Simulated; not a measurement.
# H4Ti2Fe2, PBE: a self-consistent calculation at fixed positions

Program: an electronic-structure code (development build), plane waves with its own PAW datasets. The cell is strained, with displaced atoms. It was generated, and needn't be a real material.

## Input

Lengths are in Å, energies in eV and positions fractional. Keys for the starting density, mixing and convergence are left out.

```yaml
crystal:
  lattice:
    - [4.644504, 0.019895, -0.018612]
    - [-0.549016, 4.671141, 0.02805]
    - [-0.011207, 0.015673, 2.797589]
  atoms:
    - { symbol: H, position: [0.997882, 0.987307, 0.002813] }
    - { symbol: Ti, position: [0.263311, 0.226541, 0.490815] }
    - { symbol: Ti, position: [0.712848, 0.76233, 0.50251] }
    - { symbol: H, position: [0.493504, 0.984012, 0.022633] }
    - { symbol: H, position: [0.012854, 0.48223, 0.504591] }
    - { symbol: H, position: [0.460393, 0.487882, 0.008509] }
    - { symbol: Fe, position: [0.210645, 0.733138, 0.970135] }
    - { symbol: Fe, position: [0.832114, 0.282776, 0.020123] }
kpoints:
  mp_grid: { grid: [4, 4, 6], shift: [0.5, 0.0, 0.0] }
magnetization:
  spin_polarized: false
scf:
  occupations: { method: fermi_dirac }
  lower_state_search: "off"
hamiltonian:
  pseudopotentials: { kind: paw }
  xc: pbe
basis:
  ecutwfc: 420
```

## Result

- Free energy: -14025.6538 eV per cell, -1753.2067 eV per atom (its zero depends on the PAW datasets)
- Energy extrapolated to zero smearing: -14025.5718 eV per cell
- Valence electrons: 60
- k-points at the start of the run: 48
- Spin: not polarised

Electrons near each atom are the smooth valence density's integral over a sphere (radii in Å: H 0.66, Ti 1.40, Fe 1.40). The spheres may overlap, only waves up to 11 Å⁻¹ are summed, and the values aren't ionic charges.

| Atom | Electrons |
|---|---|
| H 1 | 0.77 |
| Ti 2 | 11.33 |
| Ti 3 | 11.13 |
| H 4 | 0.72 |
| H 5 | 0.74 |
| H 6 | 0.71 |
| Fe 7 | 16.34 |
| Fe 8 | 16.21 |

Long-wave Fourier components of the smooth valence density, as its integral over the cell times exp(-iG·r), in electrons:

| h k l | d, Å | Re | Im |
|---|---|---|---|
| 0 1 0 | 4.673 | -2.14 | 0.29 |
| 1 0 0 | 4.615 | 7.22 | -1.92 |
| 1 -1 0 | 3.485 | -8.43 | 2.97 |
| 1 1 0 | 3.113 | 4.84 | -5.26 |
| 0 0 1 | 2.797 | 9.20 | 0.24 |
| 0 1 1 | 2.412 | -6.85 | 0.09 |
| 1 0 -1 | 2.399 | 5.61 | -0.79 |
| 0 1 -1 | 2.389 | 0.17 | 0.18 |
| 1 0 1 | 2.385 | 10.4 | -0.89 |
| 0 2 0 | 2.337 | -27.5 | 1.46 |
| 2 0 0 | 2.308 | -22.1 | 2.28 |
| 1 -1 -1 | 2.196 | -27.4 | 1.87 |
| 1 -2 0 | 2.186 | 2.62 | -0.12 |
| 2 -1 0 | 2.168 | -14.3 | 1.65 |

This state isn't known to be the ground state.
